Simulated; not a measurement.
# F6NiSn, a composed functional: a self-consistent calculation at fixed positions

Program: an electronic-structure code (development build), plane waves with its own PAW datasets. The cell is a known structure type with other elements put in, at an estimated volume. It was generated, and needn't be a real material.

## Input

Lengths are in Å, energies in eV and positions fractional. Keys for the starting density, mixing and convergence are left out.

```yaml
crystal:
  lattice:
    - [2.54049843, 4.40027289, 0.0]
    - [-2.54049843, 4.40027289, 0.0]
    - [-2.54049843, 1.46675397, 4.56266681]
  atoms:
    - { symbol: F, position: [0.421, 0.56, 0.249] }
    - { symbol: F, position: [0.019, 0.172, 0.249] }
    - { symbol: F, position: [0.809, 0.77, 0.249] }
    - { symbol: F, position: [0.579, 0.44, 0.751] }
    - { symbol: F, position: [0.981, 0.828, 0.751] }
    - { symbol: F, position: [0.191, 0.23, 0.751] }
    - { symbol: Ni, position: [0.5, 0.0, 0.5] }
    - { symbol: Sn, position: [0.0, 0.0, 0.0] }
kpoints:
  mp_grid: { grid: [4, 5, 4], shift: [0.0, 0.5, 0.5] }
magnetization:
  spin_polarized: false
scf:
  occupations: { method: fermi_dirac, width: 0.0501 }
  lower_state_search: "off"
hamiltonian:
  pseudopotentials: { kind: paw }
  xc: { exchange: { slater: 0.29, rpw86: 0.71 }, correlation: pbe }
basis:
  ecutwfc: 420
```

## Result

- Free energy: -16666.8994 eV per cell, -2083.3624 eV per atom (its zero depends on the PAW datasets)
- Energy extrapolated to zero smearing: -16666.8322 eV per cell
- Valence electrons: 74
- k-points at the start of the run: 40
- Spin: not polarised

Electrons near each atom are the smooth valence density's integral over a sphere (radii in Å: F 0.96, Ni 1.38, Sn 1.40). The spheres may overlap, only waves up to 11 Å⁻¹ are summed, and the values aren't ionic charges.

| Atom | Electrons |
|---|---|
| F 1 | 6.69 |
| F 2 | 6.69 |
| F 3 | 6.69 |
| F 4 | 6.69 |
| F 5 | 6.69 |
| F 6 | 6.69 |
| Ni 7 | 16.63 |
| Sn 8 | 13.18 |

Long-wave Fourier components of the smooth valence density, as its integral over the cell times exp(-iG·r), in electrons:

| h k l | d, Å | Re | Im |
|---|---|---|---|
| 0 0 1 | 4.563 | -4.79 | 0.00 |
| 0 1 1 | 4.189 | 0.80 | 0.00 |
| 1 1 0 | 4.189 | 0.80 | 0.00 |
| 1 0 0 | 4.189 | 0.80 | 0.00 |
| 0 1 0 | 3.701 | 19.7 | 0.00 |
| 1 0 -1 | 3.701 | 19.7 | 0.00 |
| 1 1 1 | 3.701 | 19.7 | 0.00 |
| 0 1 2 | 2.701 | 23.5 | 0.00 |
| 1 0 1 | 2.701 | 23.5 | 0.00 |
| 1 1 -1 | 2.701 | 23.5 | 0.00 |
| 1 -1 -1 | 2.541 | 6.25 | 0.00 |
| 1 2 1 | 2.541 | 6.25 | 0.00 |
| 2 1 0 | 2.541 | 6.25 | 0.00 |
| 0 1 -1 | 2.325 | -9.79 | 0.00 |

This state isn't known to be the ground state.
